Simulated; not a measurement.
# Mg4Li4Ga4, PBE: a self-consistent calculation at fixed positions

Program: an electronic-structure code (development build), plane waves with its own PAW datasets. The cell is a known structure type with other elements put in, then strained and with its atoms displaced. It was generated, and needn't be a real material.

## Input

Lengths are in Å, energies in eV and positions fractional. Keys for the starting density, mixing and convergence are left out.

```yaml
crystal:
  lattice:
    - [7.635752, 0.004026, 0.003014]
    - [0.001972, 3.740571, 0.015798]
    - [0.002111, 0.022589, 5.377601]
  atoms:
    - { symbol: Mg, position: [0.134487, 0.251143, 0.009425] }
    - { symbol: Mg, position: [0.351194, 0.75716, 0.543523] }
    - { symbol: Mg, position: [0.639534, 0.244456, 0.47888] }
    - { symbol: Mg, position: [0.863022, 0.738941, 0.972057] }
    - { symbol: Li, position: [0.088079, 0.250479, 0.533731] }
    - { symbol: Li, position: [0.400617, 0.745358, 0.030976] }
    - { symbol: Li, position: [0.602325, 0.241252, 0.978709] }
    - { symbol: Li, position: [0.899763, 0.758769, 0.455403] }
    - { symbol: Ga, position: [0.381402, 0.233849, 0.256952] }
    - { symbol: Ga, position: [0.105735, 0.723509, 0.777333] }
    - { symbol: Ga, position: [0.885243, 0.244526, 0.239832] }
    - { symbol: Ga, position: [0.629886, 0.728792, 0.733945] }
kpoints:
  mp_grid: { grid: [3, 5, 4], shift: [0.5, 0.5, 0.5] }
magnetization:
  spin_polarized: false
scf:
  occupations: { method: fermi_dirac }
  lower_state_search: "off"
hamiltonian:
  pseudopotentials: { kind: paw }
  xc: pbe
basis:
  ecutwfc: 420
```

## Result

- Free energy: -23634.6650 eV per cell, -1969.5554 eV per atom (its zero depends on the PAW datasets)
- Energy extrapolated to zero smearing: -23634.5919 eV per cell
- Valence electrons: 104
- k-points at the start of the run: 30
- Spin: not polarised

Electrons near each atom are the smooth valence density's integral over a sphere (radii in Å: Mg 1.40, Li 1.40, Ga 1.40). The spheres may overlap, only waves up to 11 Å⁻¹ are summed, and the values aren't ionic charges.

| Atom | Electrons |
|---|---|
| Mg 1 | 9.80 |
| Mg 2 | 9.57 |
| Mg 3 | 9.68 |
| Mg 4 | 9.90 |
| Li 5 | 3.53 |
| Li 6 | 3.47 |
| Li 7 | 3.51 |
| Li 8 | 3.61 |
| Ga 9 | 12.55 |
| Ga 10 | 12.75 |
| Ga 11 | 12.65 |
| Ga 12 | 12.63 |

Long-wave Fourier components of the smooth valence density, as its integral over the cell times exp(-iG·r), in electrons:

| h k l | d, Å | Re | Im |
|---|---|---|---|
| 1 0 0 | 7.636 | 2.35 | 1.12 |
| 0 0 1 | 5.378 | 1.39 | 1.72 |
| 1 0 1 | 4.398 | 16.2 | -0.27 |
| 1 0 -1 | 4.395 | 16.5 | -2.01 |
| 2 0 0 | 3.818 | 1.07 | 0.02 |
| 0 1 0 | 3.740 | -1.48 | -0.18 |
| 1 1 0 | 3.361 | -2.17 | 0.26 |
| 1 -1 0 | 3.358 | -0.96 | -1.55 |
| 2 0 1 | 3.114 | 35.2 | -1.18 |
| 2 0 -1 | 3.112 | -31.9 | 0.59 |
| 0 1 1 | 3.083 | -40.8 | -3.50 |
| 0 1 -1 | 3.059 | 38.0 | 4.60 |
| 1 1 1 | 2.860 | -15.4 | -0.08 |
| 1 -1 -1 | 2.857 | 14.5 | -1.22 |

This state isn't known to be the ground state.
